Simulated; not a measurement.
# Ir4Si4, r2SCAN with spin-orbit coupling: a self-consistent calculation at fixed positions

Program: an electronic-structure code (development build), plane waves with its own PAW datasets. The cell is a known structure type with other elements put in, at an estimated volume. It was generated, and needn't be a real material.

## Input

Lengths are in Å, energies in eV and positions fractional. Keys for the starting density, mixing and convergence are left out.

```yaml
crystal:
  lattice:
    - [5.28704, 0.0, 0.0]
    - [0.0, 3.283822, 0.0]
    - [0.0, 0.0, 5.835984]
  atoms:
    - { symbol: Ir, position: [0.0053, 0.25, 0.2037], spin: 1, spin_axis: [0.0, 0.0, 1.0] }
    - { symbol: Ir, position: [0.4947, 0.75, 0.7037], spin: 1, spin_axis: [0.0, 0.0, 1.0] }
    - { symbol: Ir, position: [0.5053, 0.25, 0.2963], spin: 1, spin_axis: [0.0, 0.0, 1.0] }
    - { symbol: Ir, position: [0.9947, 0.75, 0.7963], spin: 1, spin_axis: [0.0, 0.0, 1.0] }
    - { symbol: Si, position: [0.1992, 0.25, 0.5808] }
    - { symbol: Si, position: [0.3008, 0.75, 0.0808] }
    - { symbol: Si, position: [0.6992, 0.25, 0.9192] }
    - { symbol: Si, position: [0.8008, 0.75, 0.4192] }
kpoints:
  mp_grid: { grid: [4, 6, 3], shift: [0.5, 0.5, 0.0] }
magnetization:
  noncollinear: true
  spin_orbit: true
scf:
  occupations: { method: fermi_dirac }
hamiltonian:
  pseudopotentials: { kind: paw_fr }
  xc: r2scan
basis:
  ecutwfc: 500
```

## Result

- Free energy: -50254.8898 eV per cell, -6281.8612 eV per atom (its zero depends on the PAW datasets)
- Energy extrapolated to zero smearing: -50254.8204 eV per cell
- Valence electrons: 84
- k-points at the start of the run: 12
- Spin: spinor wavefunctions, with every site's spin moment under 0.01 μB

Electrons near each atom are the smooth valence density's integral over a sphere (radii in Å: Ir 1.40, Si 1.40). The spheres may overlap, only waves up to 11 Å⁻¹ are summed, and the values aren't ionic charges.

| Atom | Electrons |
|---|---|
| Ir 1 | 16.77 |
| Ir 2 | 16.77 |
| Ir 3 | 16.77 |
| Ir 4 | 16.77 |
| Si 5 | 4.53 |
| Si 6 | 4.53 |
| Si 7 | 4.53 |
| Si 8 | 4.53 |

Long-wave Fourier components of the smooth valence density, as its integral over the cell times exp(-iG·r), in electrons:

| h k l | d, Å | Re | Im |
|---|---|---|---|
| 1 0 1 | 3.918 | 12.0 | 0.00 |
| 1 0 -1 | 3.918 | 12.0 | 0.00 |
| 0 0 2 | 2.918 | -30.5 | 0.00 |
| 0 1 1 | 2.862 | -34.7 | 0.00 |
| 0 1 -1 | 2.862 | 34.7 | 0.00 |
| 2 0 0 | 2.643 | 32.6 | 0.00 |
| 1 0 2 | 2.555 | -2.50 | 0.00 |
| 1 0 -2 | 2.555 | 2.50 | 0.00 |
| 1 1 1 | 2.517 | 1.56 | 0.00 |
| 1 1 -1 | 2.517 | 1.56 | 0.00 |
| 1 -1 1 | 2.517 | -1.56 | 0.00 |
| 1 -1 -1 | 2.517 | -1.56 | 0.00 |
| 2 0 1 | 2.408 | -1.43 | 0.00 |
| 2 0 -1 | 2.408 | 1.43 | 0.00 |

This state isn't known to be the ground state.
